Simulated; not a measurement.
# Y2Ge2Al2, r2SCAN: a self-consistent calculation at fixed positions

Program: an electronic-structure code (development build), plane waves with its own PAW datasets. The cell is a known structure type with other elements put in, at an estimated volume. It was generated, and needn't be a real material.

## Input

Lengths are in Å, energies in eV and positions fractional. Keys for the starting density, mixing and convergence are left out.

```yaml
crystal:
  lattice:
    - [4.044535, 0.0, 0.0]
    - [2.022268, -5.213309, 0.0]
    - [0.0, 0.0, -5.779628]
  atoms:
    - { symbol: "Y", position: [0.3058, 0.3884, 0.75] }
    - { symbol: "Y", position: [0.6942, 0.6116, 0.25] }
    - { symbol: Ge, position: [0.5992, 0.8016, 0.75] }
    - { symbol: Ge, position: [0.4008, 0.1984, 0.25] }
    - { symbol: Al, position: [0.0, 0.0, 0.0] }
    - { symbol: Al, position: [0.0, 0.0, 0.5] }
kpoints:
  mp_grid: { grid: [5, 4, 3], shift: [0.0, 0.5, 0.0] }
magnetization:
  spin_polarized: false
scf:
  occupations: { method: fermi_dirac, width: 0.0445 }
  lower_state_search: "off"
hamiltonian:
  pseudopotentials: { kind: paw }
  xc: r2scan
basis:
  ecutwfc: 500
```

## Result

- Free energy: -17410.4501 eV per cell, -2901.7417 eV per atom (its zero depends on the PAW datasets)
- Energy extrapolated to zero smearing: -17410.4456 eV per cell
- Valence electrons: 56
- k-points at the start of the run: 20
- Spin: not polarised

Electrons near each atom are the smooth valence density's integral over a sphere (radii in Å: Y 1.40, Ge 1.40, Al 1.40). The spheres may overlap, only waves up to 11 Å⁻¹ are summed, and the values aren't ionic charges.

| Atom | Electrons |
|---|---|
| Y 1 | 8.86 |
| Y 2 | 8.86 |
| Ge 3 | 13.17 |
| Ge 4 | 13.17 |
| Al 5 | 2.11 |
| Al 6 | 2.11 |

Long-wave Fourier components of the smooth valence density, as its integral over the cell times exp(-iG·r), in electrons:

| h k l | d, Å | Re | Im |
|---|---|---|---|
| 0 1 0 | 5.213 | -1.33 | 0.00 |
| 0 1 1 | 3.871 | -12.2 | 0.00 |
| 0 1 -1 | 3.871 | 12.2 | 0.00 |
| 1 0 0 | 3.771 | -20.2 | 0.00 |
| 1 1 0 | 3.771 | -20.2 | 0.00 |
| 1 0 1 | 3.158 | -1.40 | 0.00 |
| 1 0 -1 | 3.158 | 1.40 | 0.00 |
| 1 1 1 | 3.158 | 1.39 | 0.00 |
| 1 1 -1 | 3.158 | -1.39 | 0.00 |
| 0 0 2 | 2.890 | -28.2 | 0.00 |
| 1 -1 0 | 2.636 | 13.4 | 0.00 |
| 1 2 0 | 2.636 | 13.4 | 0.00 |
| 0 2 0 | 2.607 | -12.5 | 0.00 |
| 0 1 2 | 2.527 | 1.09 | 0.00 |

This state isn't known to be the ground state.
